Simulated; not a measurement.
# Ni3V, LDA +U: a self-consistent calculation at fixed positions

Program: an electronic-structure code (development build), plane waves with its own PAW datasets. The cell is strained, with displaced atoms. It was generated, and needn't be a real material.

## Input

Lengths are in Å, energies in eV and positions fractional. Keys for the starting density, mixing and convergence are left out.

```yaml
crystal:
  lattice:
    - [0.029577, 3.565882, -0.028917]
    - [3.70168, 0.029577, 0.061296]
    - [1.80312, 1.827218, -3.65355]
  atoms:
    - { symbol: Ni, position: [0.704017, 0.355238, 0.428428] }
    - { symbol: Ni, position: [0.260759, 0.708969, 0.5427] }
    - { symbol: Ni, position: [0.453747, 0.525748, 0.04535] }
    - { symbol: V, position: [0.002649, 0.965627, 0.013886] }
kpoints:
  mp_grid: { grid: [6, 5, 5], shift: [0.0, 0.5, 0.0] }
magnetization:
  spin_polarized: false
scf:
  occupations: { method: fermi_dirac }
  lower_state_search: "off"
hamiltonian:
  pseudopotentials: { kind: paw }
  xc: lda
  hubbard:
    projectors: all-electron-ortho-atomic
    sites:
      - { species: Ni, l: d, u_eff: 5.92 }
      - { species: V, l: d, u_eff: 1.65 }
basis:
  ecutwfc: 420
```

## Result

- Free energy: -20169.1518 eV per cell, -5042.2879 eV per atom (its zero depends on the PAW datasets)
- Energy extrapolated to zero smearing: -20169.0947 eV per cell
- Valence electrons: 67
- k-points at the start of the run: 76
- Spin: not polarised

Electrons near each atom are the smooth valence density's integral over a sphere (radii in Å: Ni 1.38, V 1.40). The spheres may overlap, only waves up to 11 Å⁻¹ are summed, and the values aren't ionic charges.

| Atom | Electrons |
|---|---|
| Ni 1 | 18.38 |
| Ni 2 | 18.12 |
| Ni 3 | 18.15 |
| V 4 | 12.34 |

Eigenvalues of the Hubbard occupation matrices (for one spin):

- Ni 1 3d: 0.87 0.90 0.90 0.91 0.94
- Ni 2 3d: 0.88 0.89 0.90 0.92 0.94
- Ni 3 3d: 0.87 0.88 0.90 0.92 0.95
- V 4 3d: 0.32 0.37 0.38 0.39 0.45

Long-wave Fourier components of the smooth valence density, as the integral over the cell of the density times exp(-iG·r), in electrons:

| h k l | d, Å | Re | Im |
|---|---|---|---|
| 0 0 1 | 3.668 | -4.13 | -7.54 |
| 0 1 0 | 3.349 | -18.1 | 6.85 |
| 0 1 1 | 3.259 | -1.34 | 6.98 |
| 1 0 1 | 3.228 | 8.70 | 1.91 |
| 1 0 0 | 3.186 | -9.86 | -4.74 |
| 1 1 1 | 2.589 | -5.45 | -1.12 |
| 1 -1 0 | 2.546 | -0.85 | -2.37 |
| 1 -1 1 | 2.127 | 27.6 | 4.64 |
| 1 1 0 | 2.127 | 38.0 | 0.67 |
| 1 1 2 | 2.104 | 35.7 | -2.74 |
| 0 1 -1 | 2.072 | 10.0 | -4.12 |
| 1 -1 -1 | 2.058 | 33.9 | 10.9 |
| 1 0 2 | 2.032 | -20.5 | -3.01 |
| 0 1 2 | 2.009 | 3.26 | 7.22 |

This state isn't known to be the ground state. Spin polarisation was switched off, and a magnetic state may lie much lower.
